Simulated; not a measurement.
# Ga3Mg3La3, a composed functional: a self-consistent calculation at fixed positions

Program: an electronic-structure code (development build), plane waves with its own PAW datasets. The cell is strained, with displaced atoms. It was generated, and needn't be a real material.

## Input

Lengths are in Å, energies in eV and positions fractional. Keys for the starting density, mixing and convergence are left out.

```yaml
crystal:
  lattice:
    - [7.809012, 0.030477, 0.106954]
    - [-3.878112, 6.775018, 0.054945]
    - [0.064662, 0.07569, 4.794456]
  atoms:
    - { symbol: Ga, position: [0.325648, 0.661306, 0.50623] }
    - { symbol: Ga, position: [0.664793, 0.325801, 0.509277] }
    - { symbol: Ga, position: [0.006835, 0.001237, 0.99609] }
    - { symbol: Mg, position: [0.24226, 0.995842, 0.503545] }
    - { symbol: Mg, position: [0.762074, 0.7578, 0.496514] }
    - { symbol: Mg, position: [0.004043, 0.242431, 0.493764] }
    - { symbol: La, position: [0.572916, 0.999643, 0.997698] }
    - { symbol: La, position: [0.414745, 0.418749, 0.998004] }
    - { symbol: La, position: [0.998594, 0.572199, 0.986417] }
kpoints:
  mp_grid: { grid: [3, 3, 4], shift: [0.0, 0.5, 0.0] }
magnetization:
  spin_polarized: false
scf:
  occupations: { method: fermi_dirac }
  lower_state_search: "off"
hamiltonian:
  pseudopotentials: { kind: paw }
  xc:
    exchange: { pbe: { weight: 1.0, kappa: 0.653, mu: 0.1837 } }
    correlation: pbe
basis:
  ecutwfc: 420
```

## Result

- Free energy: -35684.1118 eV per cell, -3964.9013 eV per atom (its zero depends on the PAW datasets)
- Energy extrapolated to zero smearing: -35684.0386 eV per cell
- Valence electrons: 102
- k-points at the start of the run: 19
- Spin: not polarised

Electrons near each atom are the smooth valence density's integral over a sphere (radii in Å: Ga 1.40, Mg 1.40, La 1.40). The spheres may overlap, only waves up to 11 Å⁻¹ are summed, and the values aren't ionic charges.

| Atom | Electrons |
|---|---|
| Ga 1 | 11.93 |
| Ga 2 | 11.91 |
| Ga 3 | 11.88 |
| Mg 4 | 8.85 |
| Mg 5 | 8.82 |
| Mg 6 | 8.85 |
| La 7 | 8.12 |
| La 8 | 8.13 |
| La 9 | 8.13 |

Long-wave Fourier components of the smooth valence density, as its integral over the cell times exp(-iG·r), in electrons:

| h k l | d, Å | Re | Im |
|---|---|---|---|
| 1 0 0 | 6.788 | 3.97 | -1.64 |
| 0 1 0 | 6.788 | 3.36 | -0.76 |
| 1 -1 0 | 6.747 | 2.50 | -0.36 |
| 0 0 1 | 4.791 | -15.3 | 1.84 |
| 1 0 1 | 3.989 | 7.34 | -0.47 |
| 0 1 1 | 3.974 | 7.38 | -0.70 |
| 1 1 0 | 3.927 | 16.6 | -3.81 |
| 1 -1 1 | 3.921 | 8.82 | -1.03 |
| 2 -1 0 | 3.903 | 18.3 | 4.50 |
| 1 -2 0 | 3.903 | 16.7 | -6.36 |
| 1 -1 -1 | 3.892 | 7.15 | 0.80 |
| 0 1 -1 | 3.857 | 7.60 | 0.34 |
| 1 0 -1 | 3.844 | 6.92 | -0.06 |
| 2 0 0 | 3.394 | 1.91 | -0.95 |

This state isn't known to be the ground state.
